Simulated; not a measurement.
# Au4Ge4Ho2, PBE: a self-consistent calculation at fixed positions

Program: an electronic-structure code (development build), plane waves with its own PAW datasets. The cell is a known structure type with other elements put in, at an estimated volume. It was generated, and needn't be a real material.

## Input

Lengths are in Å, energies in eV and positions fractional. Keys for the starting density, mixing and convergence are left out.

```yaml
crystal:
  lattice:
    - [0.0, 8.74777637, 0.0]
    - [4.37388819, 0.0, 0.0]
    - [2.18694359, 2.18694359, -5.17667742]
  atoms:
    - { symbol: Au, position: [0.375, 0.25, 0.5] }
    - { symbol: Au, position: [0.875, 0.25, 0.5] }
    - { symbol: Au, position: [0.125, 0.75, 0.5] }
    - { symbol: Au, position: [0.625, 0.75, 0.5] }
    - { symbol: Ge, position: [0.195, 0.39, 0.22] }
    - { symbol: Ge, position: [0.695, 0.39, 0.22] }
    - { symbol: Ge, position: [0.305, 0.61, 0.78] }
    - { symbol: Ge, position: [0.805, 0.61, 0.78] }
    - { symbol: Ho, position: [0.0, 0.0, 0.0], spin: 4.0 }
    - { symbol: Ho, position: [0.5, 0.0, 0.0], spin: -4.0 }
kpoints:
  mp_grid: { grid: [3, 5, 4], shift: [0.0, 0.5, 0.0] }
magnetization:
  spin_polarized: true
scf:
  occupations: { method: cold, width: 0.0282 }
hamiltonian:
  pseudopotentials: { kind: paw }
  xc: pbe
basis:
  ecutwfc: 420
```

## Result

- Free energy: -92420.3802 eV per cell, -9242.0380 eV per atom (its zero depends on the PAW datasets)
- Energy extrapolated to zero smearing: -92420.3803 eV per cell
- Valence electrons: 174
- k-points at the start of the run: 31
- Spin: collinear
- Total spin moment of the cell: about 0.0 μB

Electrons near each atom are the smooth valence density's integral over a sphere (radii in Å: Au 1.40, Ge 1.40, Ho 1.40). The spheres may overlap, only waves up to 11 Å⁻¹ are summed, and the values aren't ionic charges. The spin moments are the program's own, from other spheres that don't overlap.

| Atom | Electrons | Spin moment, μB |
|---|---|---|
| Au 1 | 17.96 | 0.00 |
| Au 2 | 17.96 | 0.00 |
| Au 3 | 17.96 | 0.00 |
| Au 4 | 17.96 | 0.00 |
| Ge 5 | 13.24 | 0.00 |
| Ge 6 | 13.24 | 0.00 |
| Ge 7 | 13.24 | 0.00 |
| Ge 8 | 13.24 | 0.00 |
| Ho 9 | 18.81 | 3.46 |
| Ho 10 | 18.82 | -3.45 |

Long-wave Fourier components of the smooth valence density, as its integral over the cell times exp(-iG·r), in electrons:

| h k l | d, Å | Re | Im |
|---|---|---|---|
| 0 0 1 | 5.177 | -19.7 | 0.00 |
| 2 0 0 | 4.029 | -2.48 | 0.00 |
| 0 1 0 | 4.029 | -2.47 | 0.00 |
| 0 1 1 | 4.029 | -2.47 | 0.00 |
| 2 0 1 | 4.029 | -2.49 | 0.00 |
| 2 1 1 | 3.093 | 18.7 | 0.00 |
| 2 -1 0 | 3.093 | 18.7 | 0.00 |
| 2 0 -1 | 2.709 | 42.5 | 0.00 |
| 0 1 2 | 2.709 | 42.5 | 0.00 |
| 0 1 -1 | 2.709 | 42.5 | 0.00 |
| 2 0 2 | 2.709 | 42.5 | 0.00 |
| 2 1 0 | 2.655 | 73.0 | 0.00 |
| 2 -1 -1 | 2.655 | 73.0 | 0.00 |
| 2 1 2 | 2.655 | 73.0 | 0.00 |

This state isn't known to be the ground state. An open f shell has many self-consistent states, and a run often ends in a higher one.
